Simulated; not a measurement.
# Ru2Sn8Mg2, PBE: a self-consistent calculation at fixed positions

Program: an electronic-structure code (development build), plane waves with its own PAW datasets. The cell is strained, with displaced atoms. It was generated, and needn't be a real material.

## Input

Lengths are in Å, energies in eV and positions fractional. Keys for the starting density, mixing and convergence are left out.

```yaml
crystal:
  lattice:
    - [-0.200143, 6.687545, -0.017341]
    - [6.564922, -0.200143, -0.011772]
    - [3.192144, 3.258069, -5.460969]
  atoms:
    - { symbol: Ru, position: [0.262925, 0.200238, 0.474255] }
    - { symbol: Ru, position: [0.776152, 0.805468, 0.479096] }
    - { symbol: Sn, position: [0.750245, 0.52609, 0.243605] }
    - { symbol: Sn, position: [0.512998, 0.995458, 0.288079] }
    - { symbol: Sn, position: [0.021504, 0.205928, 0.271259] }
    - { symbol: Sn, position: [0.242095, 0.73383, 0.286242] }
    - { symbol: Sn, position: [0.817879, 0.334811, 0.687965] }
    - { symbol: Sn, position: [0.985464, 0.828662, 0.702539] }
    - { symbol: Sn, position: [0.451636, 0.98056, 0.764383] }
    - { symbol: Sn, position: [0.292836, 0.483462, 0.755605] }
    - { symbol: Mg, position: [0.019414, 0.002308, 0.954843] }
    - { symbol: Mg, position: [0.492212, 0.461031, 0.9891] }
kpoints:
  mp_grid: { grid: [3, 3, 4], shift: [0.5, 0.0, 0.0] }
magnetization:
  spin_polarized: false
scf:
  occupations: { method: fermi_dirac }
  lower_state_search: "off"
hamiltonian:
  pseudopotentials: { kind: paw }
  xc: pbe
basis:
  ecutwfc: 420
```

## Result

- Free energy: -63795.0869 eV per cell, -5316.2572 eV per atom (its zero depends on the PAW datasets)
- Energy extrapolated to zero smearing: -63795.0396 eV per cell
- Valence electrons: 164
- k-points at the start of the run: 19
- Spin: not polarised

Electrons near each atom are the smooth valence density's integral over a sphere (radii in Å: Ru 1.40, Sn 1.40, Mg 1.40). The spheres may overlap, only waves up to 11 Å⁻¹ are summed, and the values aren't ionic charges.

| Atom | Electrons |
|---|---|
| Ru 1 | 15.57 |
| Ru 2 | 15.38 |
| Sn 3 | 12.30 |
| Sn 4 | 12.63 |
| Sn 5 | 12.67 |
| Sn 6 | 12.48 |
| Sn 7 | 12.34 |
| Sn 8 | 12.73 |
| Sn 9 | 12.38 |
| Sn 10 | 12.38 |
| Mg 11 | 9.31 |
| Mg 12 | 9.30 |

Long-wave Fourier components of the smooth valence density, as its integral over the cell times exp(-iG·r), in electrons:

| h k l | d, Å | Re | Im |
|---|---|---|---|
| 1 0 1 | 5.707 | -3.34 | -1.00 |
| 1 0 0 | 5.680 | 3.85 | -5.33 |
| 0 1 1 | 5.627 | -9.68 | -3.89 |
| 0 1 0 | 5.608 | 11.0 | 0.59 |
| 0 0 1 | 5.446 | -22.7 | -1.64 |
| 1 -1 0 | 4.826 | 14.2 | -6.28 |
| 1 1 1 | 4.543 | 8.66 | 7.33 |
| 1 -1 1 | 3.614 | 0.80 | 3.93 |
| 1 -1 -1 | 3.610 | -3.30 | -2.13 |
| 1 1 2 | 3.500 | -5.64 | 5.54 |
| 1 1 0 | 3.478 | -3.81 | -6.02 |
| 2 0 1 | 3.339 | 12.5 | 0.97 |
| 0 2 1 | 3.278 | 8.30 | 11.1 |
| 1 0 2 | 3.197 | 12.1 | -4.22 |

This state isn't known to be the ground state.
